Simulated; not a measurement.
# Sn4La4, r2SCANh: a self-consistent calculation at fixed positions

Program: an electronic-structure code (development build), plane waves with its own PAW datasets. The cell is a known structure type with other elements put in, at an estimated volume. It was generated, and needn't be a real material.

## Input

Lengths are in Å, energies in eV and positions fractional. Keys for the starting density, mixing and convergence are left out.

```yaml
crystal:
  lattice:
    - [4.796192, 0.0, 0.0]
    - [2.398096, -7.241104, 0.0]
    - [0.0, 0.0, -7.095924]
  atoms:
    - { symbol: Sn, position: [0.40206, 0.19588, 0.44428] }
    - { symbol: Sn, position: [0.59794, 0.80412, 0.94428] }
    - { symbol: Sn, position: [0.59794, 0.80412, 0.55572] }
    - { symbol: Sn, position: [0.40206, 0.19588, 0.05572] }
    - { symbol: La, position: [0.04827, 0.90346, 0.25] }
    - { symbol: La, position: [0.95173, 0.09654, 0.75] }
    - { symbol: La, position: [0.22565, 0.5487, 0.75] }
    - { symbol: La, position: [0.77435, 0.4513, 0.25] }
kpoints:
  mp_grid: { grid: [2, 2, 2], shift: [0, 0, 0] }
magnetization:
  spin_polarized: false
scf:
  occupations: { method: gaussian, width: 0.2306 }
hamiltonian:
  pseudopotentials: { kind: paw }
  xc: r2scanh
basis:
  ecutwfc: 500
```

## Result

The hybrid ran on the mesh above. Its free energy and density were then corrected to a 4×3×3 mesh, by adding the change that an r2SCAN run showed between the two meshes.

- Free energy: -49220.2439 eV per cell, -6152.5305 eV per atom (its zero depends on the PAW datasets)
- Valence electrons: 100
- k-points at the start of the run: 6
- Spin: not polarised

Electrons near each atom are the smooth valence density's integral over a sphere (radii in Å: Sn 1.40, La 1.40). The spheres may overlap, only waves up to 11 Å⁻¹ are summed, and the values aren't ionic charges.

| Atom | Electrons |
|---|---|
| Sn 1 | 12.44 |
| Sn 2 | 12.44 |
| Sn 3 | 12.44 |
| Sn 4 | 12.44 |
| La 5 | 8.18 |
| La 6 | 8.18 |
| La 7 | 8.15 |
| La 8 | 8.15 |

Long-wave Fourier components of the smooth valence density, as its integral over the cell times exp(-iG·r), in electrons:

| h k l | d, Å | Re | Im |
|---|---|---|---|
| 0 1 0 | 7.241 | 14.4 | 0.00 |
| 0 1 1 | 5.068 | -10.8 | 0.00 |
| 0 1 -1 | 5.068 | 10.8 | 0.00 |
| 1 0 0 | 4.553 | -20.4 | 0.00 |
| 1 1 0 | 4.553 | -20.4 | 0.00 |
| 1 1 1 | 3.832 | 0.02 | 0.00 |
| 1 1 -1 | 3.832 | -0.02 | 0.00 |
| 0 2 0 | 3.621 | -17.5 | 0.00 |
| 0 0 2 | 3.548 | 8.61 | 0.00 |
| 1 2 0 | 3.402 | 11.6 | 0.00 |
| 1 -1 0 | 3.402 | 11.6 | 0.00 |
| 0 2 1 | 3.225 | 5.96 | 0.00 |
| 0 2 -1 | 3.225 | -5.96 | 0.00 |
| 0 1 2 | 3.186 | 9.82 | 0.00 |

This state isn't known to be the ground state.
